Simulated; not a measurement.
# Cl6Br5Sb, a composed functional: a self-consistent calculation at fixed positions

Program: an electronic-structure code (development build), plane waves with its own PAW datasets. The cell is a known structure type with other elements put in, then strained and with its atoms displaced. It was generated, and needn't be a real material.

## Input

Lengths are in Å, energies in eV and positions fractional. Keys for the starting density, mixing and convergence are left out.

```yaml
crystal:
  lattice:
    - [6.74014, -0.04174, -0.035057]
    - [1.010353, 7.086602, 0.016683]
    - [0.85552, 0.146533, 7.561942]
  atoms:
    - { symbol: Cl, position: [0.717275, 0.708124, 0.471554] }
    - { symbol: Cl, position: [0.281766, 0.319819, 0.53604] }
    - { symbol: Cl, position: [0.803329, 0.20999, 0.471762] }
    - { symbol: Cl, position: [0.138323, 0.777479, 0.483985] }
    - { symbol: Br, position: [0.518242, 0.233517, 0.87745] }
    - { symbol: Br, position: [0.529258, 0.728542, 0.121561] }
    - { symbol: Sb, position: [0.027199, 0.482862, 0.488424] }
    - { symbol: Br, position: [0.694378, 0.215924, 0.146464] }
    - { symbol: Br, position: [0.372141, 0.715638, 0.8423] }
    - { symbol: Br, position: [0.99386, 0.004061, 0.987969] }
    - { symbol: Cl, position: [0.125397, 0.448791, 0.227211] }
    - { symbol: Cl, position: [0.903352, 0.516296, 0.809415] }
kpoints:
  mp_grid: { grid: [3, 3, 3], shift: [0.0, 0.5, 0.0] }
magnetization:
  spin_polarized: false
scf:
  occupations: { method: fermi_dirac }
  lower_state_search: "off"
hamiltonian:
  pseudopotentials: { kind: paw }
  xc: { exchange: { slater: 0.13, rpw86: 0.87 }, correlation: vwn5 }
basis:
  ecutwfc: 420
```

## Result

- Free energy: -27368.3535 eV per cell, -2280.6961 eV per atom (its zero depends on the PAW datasets)
- Energy extrapolated to zero smearing: -27368.3379 eV per cell
- Valence electrons: 92
- k-points at the start of the run: 14
- Spin: not polarised

Electrons near each atom are the smooth valence density's integral over a sphere (radii in Å: Cl 1.28, Br 1.40, Sb 1.40). The spheres may overlap, only waves up to 11 Å⁻¹ are summed, and the values aren't ionic charges.

| Atom | Electrons |
|---|---|
| Cl 1 | 6.18 |
| Cl 2 | 6.55 |
| Cl 3 | 6.14 |
| Cl 4 | 6.27 |
| Br 5 | 5.92 |
| Br 6 | 5.87 |
| Sb 7 | 13.87 |
| Br 8 | 5.86 |
| Br 9 | 5.83 |
| Br 10 | 5.83 |
| Cl 11 | 6.51 |
| Cl 12 | 6.18 |

Long-wave Fourier components of the smooth valence density, as its integral over the cell times exp(-iG·r), in electrons:

| h k l | d, Å | Re | Im |
|---|---|---|---|
| 0 0 1 | 7.566 | -13.1 | -1.91 |
| 0 1 0 | 7.091 | -21.0 | -2.20 |
| 1 0 0 | 6.643 | 14.0 | 1.26 |
| 1 0 1 | 5.268 | -15.3 | 1.29 |
| 0 1 1 | 5.234 | 13.9 | -0.04 |
| 1 1 0 | 5.202 | -7.33 | 3.74 |
| 0 1 -1 | 5.115 | 17.0 | 0.47 |
| 1 0 -1 | 4.755 | -19.4 | 5.87 |
| 1 -1 0 | 4.557 | -16.4 | 7.55 |
| 1 1 1 | 4.497 | 17.9 | -3.54 |
| 1 1 -1 | 4.104 | 14.4 | -4.13 |
| 1 -1 1 | 4.004 | 16.3 | -0.81 |
| 1 -1 -1 | 3.811 | -2.00 | -2.24 |
| 0 0 2 | 3.783 | 20.9 | 6.00 |

This state isn't known to be the ground state.
